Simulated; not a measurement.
# Ru2Ge2Gd2, r2SCAN: a self-consistent calculation at fixed positions

Program: an electronic-structure code (development build), plane waves with its own PAW datasets. The cell is a known structure type with other elements put in, at an estimated volume. It was generated, and needn't be a real material.

## Input

Lengths are in Å, energies in eV and positions fractional. Keys for the starting density, mixing and convergence are left out.

```yaml
crystal:
  lattice:
    - [4.195748, 0.0, 0.0]
    - [0.0, 4.195748, 0.0]
    - [0.0, 0.0, 6.621901]
  atoms:
    - { symbol: Ru, position: [0.75, 0.25, 0.0] }
    - { symbol: Ru, position: [0.25, 0.75, 0.0] }
    - { symbol: Ge, position: [0.25, 0.25, 0.175] }
    - { symbol: Ge, position: [0.75, 0.75, 0.825] }
    - { symbol: Gd, position: [0.25, 0.25, 0.679] }
    - { symbol: Gd, position: [0.75, 0.75, 0.321] }
kpoints:
  mp_grid: { grid: [4, 4, 3], shift: [0.0, 0.0, 0.5] }
magnetization:
  spin_polarized: false
scf:
  occupations: { method: fermi_dirac }
  lower_state_search: standard
hamiltonian:
  pseudopotentials: { kind: paw }
  xc: r2scan
basis:
  ecutwfc: 500
```

## Result

- Free energy: -39067.6474 eV per cell, -6511.2746 eV per atom (its zero depends on the PAW datasets)
- Energy extrapolated to zero smearing: -39067.5106 eV per cell
- Valence electrons: 96
- k-points at the start of the run: 26 (the crystal's symmetry wasn't imposed)
- Spin: not polarised

Electrons near each atom are the smooth valence density's integral over a sphere (radii in Å: Ru 1.40, Ge 1.40, Gd 1.40). The spheres may overlap, only waves up to 11 Å⁻¹ are summed, and the values aren't ionic charges.

| Atom | Electrons |
|---|---|
| Ru 1 | 15.60 |
| Ru 2 | 15.60 |
| Ge 3 | 13.67 |
| Ge 4 | 13.67 |
| Gd 5 | 15.92 |
| Gd 6 | 15.92 |

Long-wave Fourier components of the smooth valence density, as the integral over the cell of the density times exp(-iG·r), in electrons:

| h k l | d, Å | Re | Im |
|---|---|---|---|
| 0 0 1 | 6.622 | 26.8 | 0.00 |
| 0 1 1 | 3.544 | 2.69 | 0.00 |
| 0 1 -1 | 3.544 | -2.69 | 0.00 |
| 1 0 1 | 3.544 | 2.69 | 0.00 |
| 1 0 -1 | 3.544 | -2.69 | 0.00 |
| 0 0 2 | 3.311 | -5.56 | 0.00 |
| 1 1 0 | 2.967 | -21.0 | 0.00 |
| 1 -1 0 | 2.967 | 21.0 | 0.00 |
| 1 1 1 | 2.708 | 17.6 | 0.00 |
| 1 1 -1 | 2.708 | 17.6 | 0.00 |
| 1 -1 1 | 2.708 | -17.6 | 0.00 |
| 1 -1 -1 | 2.708 | -17.6 | 0.00 |
| 0 1 2 | 2.599 | -28.6 | 0.00 |
| 0 1 -2 | 2.599 | 28.6 | 0.00 |

This state isn't known to be the ground state. Spin polarisation was switched off, and a magnetic state may lie much lower.
